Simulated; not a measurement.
# Ta, HSE06: a self-consistent calculation at fixed positions

Program: an electronic-structure code (development build), plane waves with its own PAW datasets. The system is an isolated atom, molecule or cluster in a periodic box.

## Input

Lengths are in Å, energies in eV and positions fractional. Keys for the starting density, mixing and convergence are left out.

```yaml
crystal:
  lattice:
    - [8.924851, 0.0, 0.0]
    - [0.0, 8.948352, 0.0]
    - [0.0, 0.0, 8.949763]
  atoms:
    - { symbol: Ta, position: [0.5, 0.5, 0.5], spin: 2.1 }
  symmetry: { detect: false, time_reversal: true }
kpoints:
  mp_grid: { grid: [1, 1, 1], shift: [0, 0, 0] }
magnetization:
  spin_polarized: true
scf:
  occupations: { method: gaussian, width: 0.0135 }
hamiltonian:
  pseudopotentials: { kind: paw }
  xc: hse06
basis:
  ecutwfc: 420
```

## Result

- Free energy: -9925.1588 eV per cell, -9925.1588 eV per atom (its zero depends on the PAW datasets)
- Valence electrons: 13
- k-points at the start of the run: 1
- Spin: collinear
- Total spin moment of the cell: about 3.0 μB

Electrons near each atom are the smooth valence density's integral over a sphere (radii in Å: Ta 1.40). The spheres may overlap, only waves up to 11 Å⁻¹ are summed, and the values aren't ionic charges. The spin moments are the program's own, from other spheres that don't overlap.

| Atom | Electrons | Spin moment, μB |
|---|---|---|
| Ta 1 | 10.73 | 3.00 |

Long-wave Fourier components of the smooth valence density, as its integral over the cell times exp(-iG·r), in electrons:

| h k l | d, Å | Re | Im |
|---|---|---|---|
| 0 0 1 | 8.950 | -11.8 | 0.00 |
| 0 1 0 | 8.948 | -11.8 | 0.00 |
| 1 0 0 | 8.925 | -11.8 | 0.00 |
| 0 1 1 | 6.328 | 10.7 | 0.00 |
| 0 1 -1 | 6.328 | 10.8 | 0.00 |
| 1 0 1 | 6.320 | 10.7 | 0.00 |
| 1 0 -1 | 6.320 | 10.7 | 0.00 |
| 1 1 0 | 6.319 | 10.7 | 0.00 |
| 1 -1 0 | 6.319 | 10.7 | 0.00 |
| 1 1 1 | 5.162 | -9.86 | 0.00 |
| 1 1 -1 | 5.162 | -9.86 | 0.00 |
| 1 -1 1 | 5.162 | -9.86 | 0.00 |
| 1 -1 -1 | 5.162 | -9.90 | 0.00 |
| 0 0 2 | 4.475 | 9.16 | 0.00 |

This state isn't known to be the ground state.
